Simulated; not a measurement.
# Si4Ir4Pr2, PBE: a self-consistent calculation at fixed positions

Program: an electronic-structure code (development build), plane waves with its own PAW datasets. The cell is a known structure type with other elements put in, then strained and with its atoms displaced. It was generated, and needn't be a real material.

## Input

Lengths are in Å, energies in eV and positions fractional. Keys for the starting density, mixing and convergence are left out.

```yaml
crystal:
  lattice:
    - [-0.017867, 5.239421, 3.294285]
    - [-0.018404, -5.186605, 3.211093]
    - [6.035634, -0.026097, -3.28579]
  atoms:
    - { symbol: Si, position: [0.321057, 0.686421, 0.002086], spin: 0.0 }
    - { symbol: Si, position: [0.681607, 0.324796, 0.998695], spin: 0.0 }
    - { symbol: Si, position: [0.421375, 0.561804, 0.495686], spin: 0.0 }
    - { symbol: Si, position: [0.082239, 0.941737, 0.504477], spin: 0.0 }
    - { symbol: Ir, position: [0.375405, 0.384164, 0.747505], spin: 1.0 }
    - { symbol: Ir, position: [0.620299, 0.616381, 0.248132], spin: -1.0 }
    - { symbol: Ir, position: [0.361824, 0.878169, 0.752075], spin: 1.0 }
    - { symbol: Ir, position: [0.112787, 0.62118, 0.247041], spin: -1.0 }
    - { symbol: Pr, position: [0.999942, 0.002646, 0.003966], spin: 2.0 }
    - { symbol: Pr, position: [0.753452, 0.259113, 0.509609], spin: -2.0 }
kpoints:
  mp_grid: { grid: [4, 4, 3], shift: [0.5, 0.0, 0.5] }
magnetization:
  spin_polarized: true
scf:
  occupations: { method: gaussian, width: 0.0273 }
hamiltonian:
  pseudopotentials: { kind: paw }
  xc: pbe
basis:
  ecutwfc: 420
```

## Result

- Free energy: -64161.6617 eV per cell, -6416.1662 eV per atom (its zero depends on the PAW datasets)
- Energy extrapolated to zero smearing: -64161.6582 eV per cell
- Valence electrons: 110
- k-points at the start of the run: 24
- Spin: collinear
- Total spin moment of the cell: about 0.1 μB

Electrons near each atom are the smooth valence density's integral over a sphere (radii in Å: Si 1.40, Ir 1.40, Pr 1.40). The spheres may overlap, only waves up to 11 Å⁻¹ are summed, and the values aren't ionic charges. The spin moments are the program's own, from other spheres that don't overlap.

| Atom | Electrons | Spin moment, μB |
|---|---|---|
| Si 1 | 3.87 | -0.01 |
| Si 2 | 4.02 | 0.00 |
| Si 3 | 3.89 | 0.01 |
| Si 4 | 3.98 | 0.00 |
| Ir 5 | 16.26 | 0.04 |
| Ir 6 | 16.15 | 0.01 |
| Ir 7 | 16.22 | 0.04 |
| Ir 8 | 16.20 | 0.00 |
| Pr 9 | 10.34 | 2.28 |
| Pr 10 | 10.34 | -2.28 |

Long-wave Fourier components of the smooth valence density, as its integral over the cell times exp(-iG·r), in electrons:

| h k l | d, Å | Re | Im |
|---|---|---|---|
| 0 0 1 | 6.017 | 0.43 | 0.35 |
| 1 -1 0 | 5.213 | 0.04 | -2.06 |
| 1 0 -1 | 5.064 | -13.3 | 12.6 |
| 1 0 0 | 5.029 | -11.2 | -13.2 |
| 0 1 -1 | 5.004 | -11.5 | -12.1 |
| 0 1 0 | 4.969 | -14.2 | 11.8 |
| 1 -1 1 | 3.940 | 9.67 | -0.33 |
| 1 -1 -1 | 3.939 | 10.1 | 0.91 |
| 1 0 -2 | 3.267 | 19.0 | 21.0 |
| 1 1 -1 | 3.252 | 0.02 | -1.62 |
| 0 1 -2 | 3.251 | 21.6 | -20.8 |
| 1 0 1 | 3.239 | 20.9 | -20.0 |
| 0 1 1 | 3.222 | 20.0 | 20.9 |
| 0 0 2 | 3.009 | -24.2 | -1.69 |

This state isn't known to be the ground state. An open f shell has many self-consistent states, and a run often ends in a higher one.
